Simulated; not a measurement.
# Os2O4, PBE +U with spin-orbit coupling: a self-consistent calculation at fixed positions

Program: an electronic-structure code (development build), plane waves with its own PAW datasets. The cell is a known structure type with other elements put in, at an estimated volume. It was generated, and needn't be a real material.

## Input

Lengths are in Å, energies in eV and positions fractional. Keys for the starting density, mixing and convergence are left out.

```yaml
crystal:
  lattice:
    - [4.65444728, 0.0, 0.0]
    - [0.0, 4.65444728, 0.0]
    - [0.0, 0.0, 3.05960873]
  atoms:
    - { symbol: Os, position: [0.0, 0.0, 0.0] }
    - { symbol: Os, position: [0.5, 0.5, 0.5] }
    - { symbol: O, position: [0.304, 0.304, 0.0] }
    - { symbol: O, position: [0.696, 0.696, 0.0] }
    - { symbol: O, position: [0.804, 0.196, 0.5] }
    - { symbol: O, position: [0.196, 0.804, 0.5] }
kpoints:
  mp_grid: { grid: [4, 4, 6], shift: [0.5, 0.5, 0.5] }
magnetization:
  noncollinear: true
  spin_orbit: true
scf:
  occupations: { method: fermi_dirac }
hamiltonian:
  pseudopotentials: { kind: paw_fr }
  xc: pbe
  hubbard:
    projectors: all-electron-ortho-atomic
    sites: [{ species: Os, l: d, u_eff: 2.9 }]
basis:
  ecutwfc: 420
```

## Result

- Free energy: -25087.7974 eV per cell, -4181.2996 eV per atom (its zero depends on the PAW datasets)
- Energy extrapolated to zero smearing: -25087.7736 eV per cell
- Valence electrons: 56
- k-points at the start of the run: 9
- Spin: spinor wavefunctions, with every site's spin moment under 0.01 μB

Electrons near each atom are the smooth valence density's integral over a sphere (radii in Å: Os 1.40, O 0.95). The spheres may overlap, only waves up to 11 Å⁻¹ are summed, and the values aren't ionic charges.

| Atom | Electrons |
|---|---|
| Os 1 | 15.33 |
| Os 2 | 15.33 |
| O 3 | 5.78 |
| O 4 | 5.78 |
| O 5 | 5.78 |
| O 6 | 5.78 |

Eigenvalues of the Hubbard occupation matrices (spin and orbital together):

- Os 1 5d: 0.36 0.36 0.38 0.38 0.41 0.41 0.91 0.91 0.97 0.97
- Os 2 5d: 0.36 0.36 0.38 0.38 0.41 0.41 0.91 0.91 0.97 0.97

Long-wave Fourier components of the smooth valence density, as its integral over the cell times exp(-iG·r), in electrons:

| h k l | d, Å | Re | Im |
|---|---|---|---|
| 1 1 0 | 3.291 | 21.5 | 0.00 |
| 1 -1 0 | 3.291 | 21.5 | 0.00 |
| 0 1 1 | 2.557 | 9.72 | 0.00 |
| 0 1 -1 | 2.557 | 9.72 | 0.00 |
| 1 0 1 | 2.557 | 9.72 | 0.00 |
| 1 0 -1 | 2.557 | 9.72 | 0.00 |
| 0 2 0 | 2.327 | 2.11 | 0.00 |
| 2 0 0 | 2.327 | 2.11 | 0.00 |
| 1 1 1 | 2.241 | -12.2 | 0.00 |
| 1 1 -1 | 2.241 | -12.2 | 0.00 |
| 1 -1 1 | 2.241 | 12.2 | 0.00 |
| 1 -1 -1 | 2.241 | 12.2 | 0.00 |
| 1 2 0 | 2.082 | 7.57 | 0.00 |
| 1 -2 0 | 2.082 | -7.57 | 0.00 |

A later search on this cell and these settings reached a state 26 meV per atom lower, so the state above isn't the ground state.
